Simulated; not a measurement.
# ReBr6Cs2, a composed functional: a self-consistent calculation at fixed positions

Program: an electronic-structure code (development build), plane waves with its own PAW datasets. The cell is a known structure type with other elements put in, then strained and with its atoms displaced. It was generated, and needn't be a real material.

## Input

Lengths are in Å, energies in eV and positions fractional. Keys for the starting density, mixing and convergence are left out.

```yaml
crystal:
  lattice:
    - [0.144715, 5.384707, 5.403325]
    - [5.428749, 0.139632, 5.408408]
    - [5.458126, 5.419168, 0.110255]
  atoms:
    - { symbol: Re, position: [0.982185, 0.023756, 0.985329] }
    - { symbol: Br, position: [0.750177, 0.238383, 0.272523] }
    - { symbol: Br, position: [0.312267, 0.756843, 0.194429] }
    - { symbol: Br, position: [0.269925, 0.689205, 0.743262] }
    - { symbol: Br, position: [0.809, 0.216845, 0.738156] }
    - { symbol: Br, position: [0.233525, 0.224781, 0.760312] }
    - { symbol: Br, position: [0.722382, 0.805444, 0.225763] }
    - { symbol: Cs, position: [0.237082, 0.267012, 0.233203] }
    - { symbol: Cs, position: [0.754519, 0.785028, 0.707658] }
kpoints:
  mp_grid: { grid: [2, 2, 2], shift: [0, 0, 0] }
magnetization:
  spin_polarized: false
scf:
  occupations: { method: cold, width: 0.0539 }
hamiltonian:
  pseudopotentials: { kind: paw }
  xc:
    exchange: pbe
    correlation: pbe
    exx: { coeff: 0.151, omega: 0.173 }
basis:
  ecutwfc: 420
```

## Result

The hybrid ran on the mesh above. Its free energy and density were then corrected to a 3×3×3 mesh, by adding the change that a PBE run showed between the two meshes.

- Free energy: -38928.4695 eV per cell, -4325.3855 eV per atom (its zero depends on the PAW datasets)
- Valence electrons: 75
- k-points at the start of the run: 8
- Spin: not polarised

Electrons near each atom are the smooth valence density's integral over a sphere (radii in Å: Re 1.40, Br 1.40, Cs 1.40). The spheres may overlap, only waves up to 11 Å⁻¹ are summed, and the values aren't ionic charges.

| Atom | Electrons |
|---|---|
| Re 1 | 13.37 |
| Br 2 | 6.04 |
| Br 3 | 6.03 |
| Br 4 | 6.00 |
| Br 5 | 6.26 |
| Br 6 | 6.16 |
| Br 7 | 6.09 |
| Cs 8 | 6.69 |
| Cs 9 | 6.70 |

Long-wave Fourier components of the smooth valence density, as the integral over the cell of the density times exp(-iG·r), in electrons:

| h k l | d, Å | Re | Im |
|---|---|---|---|
| 1 1 1 | 6.331 | 11.5 | 0.47 |
| 0 0 1 | 6.160 | 13.3 | 1.33 |
| 0 1 0 | 6.114 | 15.7 | -2.29 |
| 1 0 0 | 6.107 | 12.0 | 1.24 |
| 0 1 1 | 5.368 | 10.2 | -0.29 |
| 1 1 0 | 5.349 | 10.2 | -0.62 |
| 1 0 1 | 5.329 | 10.5 | 2.38 |
| 1 1 2 | 3.844 | 10.7 | 3.10 |
| 1 2 1 | 3.829 | 11.7 | -4.61 |
| 2 1 1 | 3.812 | 11.4 | 4.63 |
| 1 0 -1 | 3.750 | 8.99 | -6.19 |
| 0 1 -1 | 3.740 | 10.2 | -1.11 |
| 1 -1 0 | 3.723 | 10.7 | 11.7 |
| 1 2 2 | 3.288 | 13.4 | 0.84 |

This state isn't known to be the ground state.
